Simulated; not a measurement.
# P12Co4, PBE: a self-consistent calculation at fixed positions

Program: an electronic-structure code (development build), plane waves with its own PAW datasets. The cell is strained, with displaced atoms. It was generated, and needn't be a real material.

## Input

Lengths are in Å, energies in eV and positions fractional. Keys for the starting density, mixing and convergence are left out.

```yaml
crystal:
  lattice:
    - [-3.95363, 3.969651, 3.999919]
    - [3.950867, -3.931908, 3.959414]
    - [3.91173, 3.890008, -3.962176]
  atoms:
    - { symbol: P, position: [0.494064, 0.131789, 0.332502] }
    - { symbol: P, position: [0.780429, 0.120118, 0.615103] }
    - { symbol: P, position: [0.481989, 0.843461, 0.637789] }
    - { symbol: P, position: [0.152243, 0.817057, 0.325009] }
    - { symbol: P, position: [0.362623, 0.557167, 0.154274] }
    - { symbol: P, position: [0.658454, 0.79163, 0.148522] }
    - { symbol: P, position: [0.679269, 0.520583, 0.859878] }
    - { symbol: P, position: [0.358665, 0.202316, 0.849943] }
    - { symbol: P, position: [0.140097, 0.326283, 0.49588] }
    - { symbol: P, position: [0.130607, 0.651458, 0.790148] }
    - { symbol: P, position: [0.856982, 0.625116, 0.505958] }
    - { symbol: P, position: [0.866604, 0.353979, 0.205916] }
    - { symbol: Co, position: [0.534555, 0.509696, 0.537469] }
    - { symbol: Co, position: [0.98427, 0.00345, 0.490083] }
    - { symbol: Co, position: [0.499605, 0.003832, 0.001384] }
    - { symbol: Co, position: [0.016463, 0.529, 0.024629] }
kpoints:
  mp_grid: { grid: [3, 3, 3], shift: [0.5, 0.5, 0.5] }
magnetization:
  spin_polarized: false
scf:
  occupations: { method: fermi_dirac }
  lower_state_search: "off"
hamiltonian:
  pseudopotentials: { kind: paw }
  xc: pbe
basis:
  ecutwfc: 420
```

## Result

- Free energy: -29577.5429 eV per cell, -1848.5964 eV per atom (its zero depends on the PAW datasets)
- Energy extrapolated to zero smearing: -29577.5076 eV per cell
- Valence electrons: 128
- k-points at the start of the run: 14
- Spin: not polarised

Electrons near each atom are the smooth valence density's integral over a sphere (radii in Å: P 1.39, Co 1.39). The spheres may overlap, only waves up to 11 Å⁻¹ are summed, and the values aren't ionic charges.

| Atom | Electrons |
|---|---|
| P 1 | 4.72 |
| P 2 | 4.78 |
| P 3 | 4.60 |
| P 4 | 5.09 |
| P 5 | 4.73 |
| P 6 | 4.98 |
| P 7 | 5.01 |
| P 8 | 4.48 |
| P 9 | 4.74 |
| P 10 | 4.81 |
| P 11 | 4.94 |
| P 12 | 4.73 |
| Co 13 | 17.30 |
| Co 14 | 17.68 |
| Co 15 | 17.40 |
| Co 16 | 17.85 |

Long-wave Fourier components of the smooth valence density, as its integral over the cell times exp(-iG·r), in electrons:

| h k l | d, Å | Re | Im |
|---|---|---|---|
| 1 0 0 | 5.619 | -3.06 | 4.13 |
| 1 0 -1 | 5.595 | -5.61 | 0.48 |
| 0 1 0 | 5.592 | -4.69 | 5.42 |
| 1 -1 0 | 5.588 | -6.51 | -2.63 |
| 0 1 -1 | 5.566 | -5.78 | 5.62 |
| 0 0 1 | 5.529 | -4.97 | -1.18 |
| 1 1 -1 | 3.979 | -52.8 | 3.09 |
| 1 -1 -1 | 3.931 | -52.9 | -7.29 |
| 1 -1 1 | 3.929 | -50.0 | 3.33 |
| 2 0 -1 | 3.253 | -2.36 | 1.69 |
| 1 1 0 | 3.240 | -3.39 | 1.16 |
| 2 -1 0 | 3.237 | -1.99 | 7.60 |
| 2 -1 -1 | 3.233 | -2.31 | -4.07 |
| 0 2 -1 | 3.231 | -2.50 | -4.46 |

This state isn't known to be the ground state.
